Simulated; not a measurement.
# S5LuSn, r2SCAN: a self-consistent calculation at fixed positions

Program: an electronic-structure code (development build), plane waves with its own PAW datasets. The cell is a crystal's, with a point defect. It was generated, and needn't be a real material.

## Input

Lengths are in Å, energies in eV and positions fractional. Keys for the starting density, mixing and convergence are left out.

```yaml
crystal:
  lattice:
    - [6.253193, -0.021304, -0.00228]
    - [-3.145047, 5.441911, 0.009216]
    - [0.010268, -3.612524, 5.580738]
  atoms:
    - { symbol: S, position: [0.430822, 0.231513, 0.245101] }
    - { symbol: S, position: [0.029355, 0.451596, 0.261277] }
    - { symbol: S, position: [0.831338, 0.822429, 0.252809] }
    - { symbol: S, position: [0.593701, 0.768896, 0.771002] }
    - { symbol: S, position: [0.962448, 0.568581, 0.755442] }
    - { symbol: Lu, position: [0.499468, 0.995397, 0.500458] }
    - { symbol: Sn, position: [0.020568, 0.024036, 0.007517] }
kpoints:
  mp_grid: { grid: [4, 4, 3], shift: [0.5, 0.5, 0.0] }
magnetization:
  spin_polarized: false
scf:
  occupations: { method: fermi_dirac }
  lower_state_search: "off"
hamiltonian:
  pseudopotentials: { kind: paw }
  xc: r2scan
total_charge: 1
basis:
  ecutwfc: 500
```

## Result

- Free energy: -25316.7900 eV per cell, -3616.6843 eV per atom (its zero depends on the PAW datasets)
- Energy extrapolated to zero smearing: -25316.6584 eV per cell
- Valence electrons: 68
- k-points at the start of the run: 24
- Spin: not polarised

Electrons near each atom are the smooth valence density's integral over a sphere (radii in Å: S 1.32, Lu 1.40, Sn 1.40). The spheres may overlap, only waves up to 11 Å⁻¹ are summed, and the values aren't ionic charges.

| Atom | Electrons |
|---|---|
| S 1 | 5.11 |
| S 2 | 5.12 |
| S 3 | 5.05 |
| S 4 | 5.09 |
| S 5 | 5.12 |
| Lu 6 | 22.47 |
| Sn 7 | 12.52 |

Long-wave Fourier components of the smooth valence density, as its integral over the cell times exp(-iG·r), in electrons:

| h k l | d, Å | Re | Im |
|---|---|---|---|
| 0 0 1 | 5.586 | -9.64 | -5.36 |
| 1 -1 0 | 5.173 | -9.63 | -0.25 |
| 0 1 -1 | 5.162 | -1.69 | 0.63 |
| 1 0 0 | 5.144 | -6.92 | 3.38 |
| 0 1 0 | 4.564 | 25.7 | 3.39 |
| 1 -1 1 | 4.556 | 27.8 | -3.99 |
| 1 0 -1 | 4.539 | 32.4 | 1.24 |
| 1 -1 -1 | 3.322 | 29.5 | 2.57 |
| 0 1 -2 | 3.312 | 31.4 | -2.39 |
| 1 0 1 | 3.312 | 24.2 | -2.53 |
| 1 -2 1 | 3.143 | 20.5 | -1.91 |
| 2 -1 0 | 3.127 | 19.2 | 1.25 |
| 1 1 -1 | 3.124 | 19.7 | -2.81 |
| 0 1 1 | 2.856 | -13.3 | -2.73 |

This state isn't known to be the ground state.
